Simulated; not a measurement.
# Bi2O2Br2, r2SCAN: a self-consistent calculation at fixed positions

Program: an electronic-structure code (development build), plane waves with its own PAW datasets. The cell is strained, with displaced atoms. It was generated, and needn't be a real material.

## Input

Lengths are in Å, energies in eV and positions fractional. Keys for the starting density, mixing and convergence are left out.

```yaml
crystal:
  lattice:
    - [3.88615, -0.014831, -0.017896]
    - [-0.014831, 3.922161, 0.008045]
    - [-0.036912, 0.016592, 7.942138]
  atoms:
    - { symbol: Bi, position: [0.002056, 0.499942, 0.143573] }
    - { symbol: Bi, position: [0.499377, 0.980983, 0.842011] }
    - { symbol: O, position: [0.991829, 0.01019, 0.004839] }
    - { symbol: O, position: [0.504979, 0.500194, 0.000686] }
    - { symbol: Br, position: [0.008382, 0.496561, 0.643785] }
    - { symbol: Br, position: [0.49219, 0.005783, 0.352595] }
kpoints:
  mp_grid: { grid: [5, 5, 3], shift: [0.5, 0.0, 0.5] }
magnetization:
  spin_polarized: false
scf:
  occupations: { method: fermi_dirac }
  lower_state_search: "off"
hamiltonian:
  pseudopotentials: { kind: paw }
  xc: r2scan
basis:
  ecutwfc: 500
```

## Result

- Free energy: -31546.9999 eV per cell, -5257.8333 eV per atom (its zero depends on the PAW datasets)
- Energy extrapolated to zero smearing: -31546.9999 eV per cell
- Valence electrons: 56
- k-points at the start of the run: 38
- Spin: not polarised

Electrons near each atom are the smooth valence density's integral over a sphere (radii in Å: Bi 1.40, O 0.95, Br 1.40). The spheres may overlap, only waves up to 11 Å⁻¹ are summed, and the values aren't ionic charges.

| Atom | Electrons |
|---|---|
| Bi 1 | 12.68 |
| Bi 2 | 12.58 |
| O 3 | 5.73 |
| O 4 | 5.73 |
| Br 5 | 6.10 |
| Br 6 | 6.11 |

Long-wave Fourier components of the smooth valence density, as its integral over the cell times exp(-iG·r), in electrons:

| h k l | d, Å | Re | Im |
|---|---|---|---|
| 0 0 1 | 7.942 | 19.4 | 0.37 |
| 0 0 2 | 3.971 | 1.68 | -0.95 |
| 0 1 0 | 3.922 | -0.07 | 0.59 |
| 1 0 0 | 3.886 | -0.02 | -0.18 |
| 0 1 1 | 3.522 | -1.60 | 8.99 |
| 0 1 -1 | 3.511 | 0.28 | -8.18 |
| 1 0 -1 | 3.503 | 0.65 | 9.43 |
| 1 0 1 | 3.478 | 0.56 | -8.32 |
| 0 1 2 | 2.796 | -2.07 | 17.7 |
| 1 0 -2 | 2.790 | 1.37 | 19.2 |
| 0 1 -2 | 2.785 | -0.57 | -18.7 |
| 1 -1 0 | 2.771 | -10.6 | 1.25 |
| 1 0 2 | 2.765 | 1.24 | -18.0 |
| 1 1 0 | 2.750 | -10.5 | -0.92 |

This state isn't known to be the ground state.
